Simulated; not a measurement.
# Ga2P2, CAM-B3LYP: a self-consistent calculation at fixed positions

Program: an electronic-structure code (development build), plane waves with its own PAW datasets. The cell is strained, with displaced atoms. It was generated, and needn't be a real material.

## Input

Lengths are in Å, energies in eV and positions fractional. Keys for the starting density, mixing and convergence are left out.

```yaml
crystal:
  lattice:
    - [-2.631535, 5.423969, 2.573725]
    - [2.73083, 0.008111, 2.656796]
    - [2.687063, 2.713809, 0.051878]
  atoms:
    - { symbol: Ga, position: [0.004328, 0.006648, 0.037229] }
    - { symbol: Ga, position: [0.517736, 0.486173, 0.987673] }
    - { symbol: P, position: [0.128745, 0.396972, 0.21682] }
    - { symbol: P, position: [0.622961, 0.874517, 0.230812] }
kpoints:
  mp_grid: { grid: [2, 3, 4], shift: [0, 0, 0] }
magnetization:
  spin_polarized: false
scf:
  occupations: { method: gaussian, width: 0.0674 }
hamiltonian:
  pseudopotentials: { kind: paw }
  xc: cam_b3lyp
basis:
  ecutwfc: 420
```

## Result

The hybrid ran on the mesh above. Its free energy and density were then corrected to a 3×6×6 mesh, by adding the change that a BLYP run showed between the two meshes.

- Free energy: -9108.7889 eV per cell, -2277.1972 eV per atom (its zero depends on the PAW datasets)
- Valence electrons: 36
- k-points at the start of the run: 14
- Spin: not polarised

Electrons near each atom are the smooth valence density's integral over a sphere (radii in Å: Ga 1.40, P 1.39). The spheres may overlap, only waves up to 11 Å⁻¹ are summed, and the values aren't ionic charges.

| Atom | Electrons |
|---|---|
| Ga 1 | 12.47 |
| Ga 2 | 12.49 |
| P 3 | 4.86 |
| P 4 | 4.88 |

Long-wave Fourier components of the smooth valence density, as its integral over the cell times exp(-iG·r), in electrons:

| h k l | d, Å | Re | Im |
|---|---|---|---|
| 1 0 0 | 6.089 | -0.01 | 0.85 |
| 0 1 1 | 3.266 | -0.18 | -4.02 |
| 1 0 1 | 3.242 | -0.21 | -2.16 |
| 0 1 0 | 3.191 | -0.16 | -0.99 |
| 1 1 1 | 3.123 | 17.8 | 1.84 |
| 1 -1 0 | 3.110 | 18.1 | 2.38 |
| 2 0 0 | 3.045 | 18.1 | -6.36 |
| 0 0 1 | 3.041 | 18.7 | -5.17 |
| 2 0 1 | 2.711 | 13.9 | -4.10 |
| 1 -1 -1 | 2.683 | 13.7 | 0.06 |
| 1 1 0 | 2.609 | 14.2 | -0.60 |
| 2 -1 0 | 2.481 | 0.31 | 2.43 |
| 2 1 1 | 2.460 | -0.36 | -2.23 |
| 1 0 -1 | 2.390 | 0.01 | 3.04 |

This state isn't known to be the ground state.
